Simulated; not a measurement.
# Ag4Cd2H2Rh3Al, PBE: a self-consistent calculation at fixed positions

Program: an electronic-structure code (development build), plane waves with its own PAW datasets. The cell is a stack of two films. It was generated, and needn't be a real material.

## Input

Lengths are in Å, energies in eV and positions fractional. Keys for the starting density, mixing and convergence are left out.

```yaml
crystal:
  lattice:
    - [4.179269, 0.064258, -0.079299]
    - [-1.08173, 3.805198, -0.007156]
    - [-0.23672, -0.092796, 12.11096]
  atoms:
    - { symbol: Ag, position: [0.662808, 0.573325, 0.111838] }
    - { symbol: Ag, position: [0.062099, 0.270451, 0.454368] }
    - { symbol: Ag, position: [0.364476, 0.93019, 0.306061] }
    - { symbol: Ag, position: [0.668123, 0.576614, 0.627793] }
    - { symbol: Cd, position: [0.340319, 0.891642, 0.021631] }
    - { symbol: Cd, position: [0.658389, 0.58728, 0.386318] }
    - { symbol: H, position: [0.990608, 0.264398, 0.207717] }
    - { symbol: H, position: [0.3354, 0.936067, 0.540008] }
    - { symbol: Rh, position: [0.98985, 0.218316, 0.910918] }
    - { symbol: Rh, position: [0.517492, 0.251321, 0.778584] }
    - { symbol: Rh, position: [0.960066, 0.705078, 0.777371] }
    - { symbol: Al, position: [0.47416, 0.709018, 0.899019] }
kpoints:
  mp_grid: { grid: [5, 5, 2], shift: [0.5, 0.0, 0.5] }
magnetization:
  spin_polarized: false
scf:
  occupations: { method: fermi_dirac, width: 0.0224 }
  lower_state_search: "off"
hamiltonian:
  pseudopotentials: { kind: paw }
  xc: pbe
total_charge: 1
basis:
  ecutwfc: 420
```

## Result

- Free energy: -66647.8620 eV per cell, -5553.9885 eV per atom (its zero depends on the PAW datasets)
- Energy extrapolated to zero smearing: -66647.8552 eV per cell
- Valence electrons: 171
- k-points at the start of the run: 25
- Spin: not polarised

Electrons near each atom are the smooth valence density's integral over a sphere (radii in Å: Ag 1.40, Cd 1.40, H 0.66, Rh 1.40, Al 1.40). The spheres may overlap, only waves up to 11 Å⁻¹ are summed, and the values aren't ionic charges.

| Atom | Electrons |
|---|---|
| Ag 1 | 18.07 |
| Ag 2 | 18.04 |
| Ag 3 | 18.14 |
| Ag 4 | 18.53 |
| Cd 5 | 19.34 |
| Cd 6 | 19.09 |
| H 7 | 0.47 |
| H 8 | 0.48 |
| Rh 9 | 16.45 |
| Rh 10 | 16.76 |
| Rh 11 | 16.91 |
| Al 12 | 4.31 |

Long-wave Fourier components of the smooth valence density, as its integral over the cell times exp(-iG·r), in electrons:

| h k l | d, Å | Re | Im |
|---|---|---|---|
| 0 0 1 | 12.103 | 2.98 | 5.56 |
| 0 0 2 | 6.052 | 2.22 | 24.3 |
| 1 0 0 | 4.035 | -16.4 | 13.4 |
| 0 0 3 | 4.035 | 13.7 | -33.6 |
| 1 0 -1 | 3.876 | 8.76 | -27.4 |
| 0 1 0 | 3.821 | -16.6 | 10.3 |
| 1 0 1 | 3.782 | -12.7 | 5.65 |
| 0 1 -1 | 3.659 | 5.18 | 12.8 |
| 0 1 1 | 3.629 | 31.0 | -2.59 |
| 1 0 -2 | 3.423 | -3.26 | -27.8 |
| 1 0 2 | 3.295 | 26.9 | 8.82 |
| 0 1 -2 | 3.252 | -18.7 | -24.5 |
| 1 -1 0 | 3.222 | 12.3 | -27.4 |
| 0 1 2 | 3.210 | 21.2 | 7.47 |

This state isn't known to be the ground state.
